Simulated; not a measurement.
# Hf2S4Sn, PBE: a self-consistent calculation at fixed positions

Program: an electronic-structure code (development build), plane waves with its own PAW datasets. The cell is a known structure type with other elements put in, at an estimated volume. It was generated, and needn't be a real material.

## Input

Lengths are in Å, energies in eV and positions fractional. Keys for the starting density, mixing and convergence are left out.

```yaml
crystal:
  lattice:
    - [0.0, 5.446719, 0.0]
    - [5.446719, 0.0, 0.0]
    - [2.723359, 2.723359, -5.448133]
  atoms:
    - { symbol: Hf, position: [0.5, 0.5, 0.0] }
    - { symbol: Hf, position: [0.25, 0.75, 0.5] }
    - { symbol: S, position: [0.876, 0.3123, 0.7792] }
    - { symbol: S, position: [0.6877, 0.6552, 0.2208] }
    - { symbol: S, position: [0.3448, 0.9085, 0.7792] }
    - { symbol: S, position: [0.0915, 0.124, 0.2208] }
    - { symbol: Sn, position: [0.75, 0.25, 0.5] }
kpoints:
  mp_grid: { grid: [4, 4, 4], shift: [0.0, 0.0, 0.5] }
magnetization:
  spin_polarized: false
scf:
  occupations: { method: cold, width: 0.0234 }
  lower_state_search: "off"
hamiltonian:
  pseudopotentials: { kind: paw }
  xc: pbe
basis:
  ecutwfc: 420
```

## Result

- Free energy: -41078.3043 eV per cell, -5868.3292 eV per atom (its zero depends on the PAW datasets)
- Energy extrapolated to zero smearing: -41078.3043 eV per cell
- Valence electrons: 90
- k-points at the start of the run: 12
- Spin: not polarised

Electrons near each atom are the smooth valence density's integral over a sphere (radii in Å: Hf 1.40, S 1.32, Sn 1.40). The spheres may overlap, only waves up to 11 Å⁻¹ are summed, and the values aren't ionic charges.

| Atom | Electrons |
|---|---|
| Hf 1 | 24.02 |
| Hf 2 | 23.88 |
| S 3 | 5.48 |
| S 4 | 5.48 |
| S 5 | 5.48 |
| S 6 | 5.48 |
| Sn 7 | 12.57 |

Long-wave Fourier components of the smooth valence density, as its integral over the cell times exp(-iG·r), in electrons:

| h k l | d, Å | Re | Im |
|---|---|---|---|
| 0 0 1 | 5.448 | -7.96 | 0.00 |
| 0 1 0 | 4.872 | -19.1 | 9.67 |
| 0 1 1 | 4.872 | -19.1 | -9.67 |
| 1 0 0 | 4.872 | -19.1 | -9.67 |
| 1 0 1 | 4.872 | -19.1 | 9.67 |
| 1 -1 0 | 3.851 | -9.24 | 0.00 |
| 1 1 1 | 3.851 | -9.24 | 0.00 |
| 1 -1 1 | 3.145 | 44.2 | -10.7 |
| 1 -1 -1 | 3.145 | 44.2 | 10.7 |
| 1 1 0 | 3.145 | 44.2 | -10.7 |
| 1 1 2 | 3.145 | 44.2 | 10.7 |
| 0 1 2 | 3.022 | -18.5 | 10.2 |
| 0 1 -1 | 3.022 | -18.5 | -10.2 |
| 1 0 2 | 3.022 | -18.5 | -10.2 |

This state isn't known to be the ground state.
